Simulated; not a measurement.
# Sc2Zn4, a composed functional: a self-consistent calculation at fixed positions

Program: an electronic-structure code (development build), plane waves with its own PAW datasets. The cell is a known structure type with other elements put in, at an estimated volume. It was generated, and needn't be a real material.

## Input

Lengths are in Å, energies in eV and positions fractional. Keys for the starting density, mixing and convergence are left out.

```yaml
crystal:
  lattice:
    - [0.0, 3.792802, 3.792802]
    - [3.792802, 0.0, 3.792802]
    - [3.792802, 3.792802, 0.0]
  atoms:
    - { symbol: Sc, position: [0.0, 0.0, 0.0] }
    - { symbol: Sc, position: [0.25, 0.25, 0.25] }
    - { symbol: Zn, position: [0.625, 0.625, 0.625] }
    - { symbol: Zn, position: [0.125, 0.625, 0.625] }
    - { symbol: Zn, position: [0.625, 0.625, 0.125] }
    - { symbol: Zn, position: [0.625, 0.125, 0.625] }
kpoints:
  mp_grid: { grid: [4, 4, 4], shift: [0.0, 0.0, 0.0] }
magnetization:
  spin_polarized: false
scf:
  occupations: { method: fermi_dirac, width: 0.0145 }
  lower_state_search: "off"
hamiltonian:
  pseudopotentials: { kind: paw }
  xc: { exchange: r2scan, correlation: pbe }
basis:
  ecutwfc: 500
```

## Result

- Free energy: -17583.0427 eV per cell, -2930.5071 eV per atom (its zero depends on the PAW datasets)
- Energy extrapolated to zero smearing: -17583.0398 eV per cell
- Valence electrons: 70
- k-points at the start of the run: 8
- Spin: not polarised

Electrons near each atom are the smooth valence density's integral over a sphere (radii in Å: Sc 1.40, Zn 1.40). The spheres may overlap, only waves up to 11 Å⁻¹ are summed, and the values aren't ionic charges.

| Atom | Electrons |
|---|---|
| Sc 1 | 9.41 |
| Sc 2 | 9.41 |
| Zn 3 | 11.38 |
| Zn 4 | 11.38 |
| Zn 5 | 11.38 |
| Zn 6 | 11.38 |

Long-wave Fourier components of the smooth valence density, as the integral over the cell of the density times exp(-iG·r), in electrons:

| h k l | d, Å | Re | Im |
|---|---|---|---|
| 0 0 1 | 4.380 | -6.04 | 6.04 |
| 0 1 0 | 4.380 | -6.04 | 6.04 |
| 1 0 0 | 4.380 | -6.04 | 6.04 |
| 1 1 1 | 4.380 | -6.04 | -6.04 |
| 0 1 -1 | 2.682 | 11.1 | 0.00 |
| 1 0 -1 | 2.682 | 11.1 | 0.00 |
| 1 1 2 | 2.682 | 11.1 | 0.00 |
| 1 2 1 | 2.682 | 11.1 | 0.00 |
| 1 -1 0 | 2.682 | 11.1 | 0.00 |
| 2 1 1 | 2.682 | 11.1 | 0.00 |
| 1 1 -1 | 2.287 | 14.8 | -14.8 |
| 1 2 0 | 2.287 | 14.8 | 14.8 |
| 1 2 2 | 2.287 | 14.8 | -14.8 |
| 2 1 0 | 2.287 | 14.8 | 14.8 |

This state isn't known to be the ground state.
